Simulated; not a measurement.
# ScF6Rb2Ce, a composed functional: a self-consistent calculation at fixed positions

Program: an electronic-structure code (development build), plane waves with its own PAW datasets. The cell is a known structure type with other elements put in, at an estimated volume. It was generated, and needn't be a real material.

## Input

Lengths are in Å, energies in eV and positions fractional. Keys for the starting density, mixing and convergence are left out.

```yaml
crystal:
  lattice:
    - [0.0, 4.435717, 4.435717]
    - [4.435717, 0.0, 4.435717]
    - [4.435717, 4.435717, 0.0]
  atoms:
    - { symbol: Sc, position: [0.0, 0.0, 0.0] }
    - { symbol: F, position: [0.78, 0.22, 0.22] }
    - { symbol: F, position: [0.22, 0.78, 0.22] }
    - { symbol: F, position: [0.22, 0.78, 0.78] }
    - { symbol: F, position: [0.78, 0.22, 0.78] }
    - { symbol: F, position: [0.22, 0.22, 0.78] }
    - { symbol: F, position: [0.78, 0.78, 0.22] }
    - { symbol: Rb, position: [0.25, 0.25, 0.25] }
    - { symbol: Rb, position: [0.75, 0.75, 0.75] }
    - { symbol: Ce, position: [0.5, 0.5, 0.5] }
kpoints:
  mp_grid: { grid: [4, 4, 4], shift: [0.0, 0.0, 0.0] }
magnetization:
  spin_polarized: false
scf:
  occupations: { method: fermi_dirac, width: 0.023 }
  lower_state_search: "off"
hamiltonian:
  pseudopotentials: { kind: paw }
  xc: { exchange: { slater: 0.67, pbe: 0.33 }, correlation: lyp }
basis:
  ecutwfc: 420
```

## Result

- Free energy: -19617.8289 eV per cell, -1961.7829 eV per atom (its zero depends on the PAW datasets)
- Energy extrapolated to zero smearing: -19617.7923 eV per cell
- Valence electrons: 83
- k-points at the start of the run: 8
- Spin: not polarised

Electrons near each atom are the smooth valence density's integral over a sphere (radii in Å: Sc 1.40, F 0.96, Rb 1.40, Ce 1.40). The spheres may overlap, only waves up to 11 Å⁻¹ are summed, and the values aren't ionic charges.

| Atom | Electrons |
|---|---|
| Sc 1 | 10.84 |
| F 2 | 6.71 |
| F 3 | 6.71 |
| F 4 | 6.71 |
| F 5 | 6.71 |
| F 6 | 6.71 |
| F 7 | 6.71 |
| Rb 8 | 7.45 |
| Rb 9 | 7.45 |
| Ce 10 | 9.40 |

Long-wave Fourier components of the smooth valence density, as its integral over the cell times exp(-iG·r), in electrons:

| h k l | d, Å | Re | Im |
|---|---|---|---|
| 0 0 1 | 5.122 | 7.68 | 0.00 |
| 0 1 0 | 5.122 | 7.68 | 0.00 |
| 1 0 0 | 5.122 | 7.68 | 0.00 |
| 1 1 1 | 5.122 | 7.68 | 0.00 |
| 0 1 1 | 4.436 | 17.1 | 0.00 |
| 1 0 1 | 4.436 | 17.1 | 0.00 |
| 1 1 0 | 4.436 | 17.1 | 0.00 |
| 0 1 -1 | 3.136 | 10.7 | 0.00 |
| 1 0 -1 | 3.136 | 10.7 | 0.00 |
| 1 1 2 | 3.136 | 10.7 | 0.00 |
| 1 2 1 | 3.136 | 10.7 | 0.00 |
| 1 -1 0 | 3.136 | 10.7 | 0.00 |
| 2 1 1 | 3.136 | 10.7 | 0.00 |
| 0 1 2 | 2.675 | 0.24 | 0.00 |

This state isn't known to be the ground state.
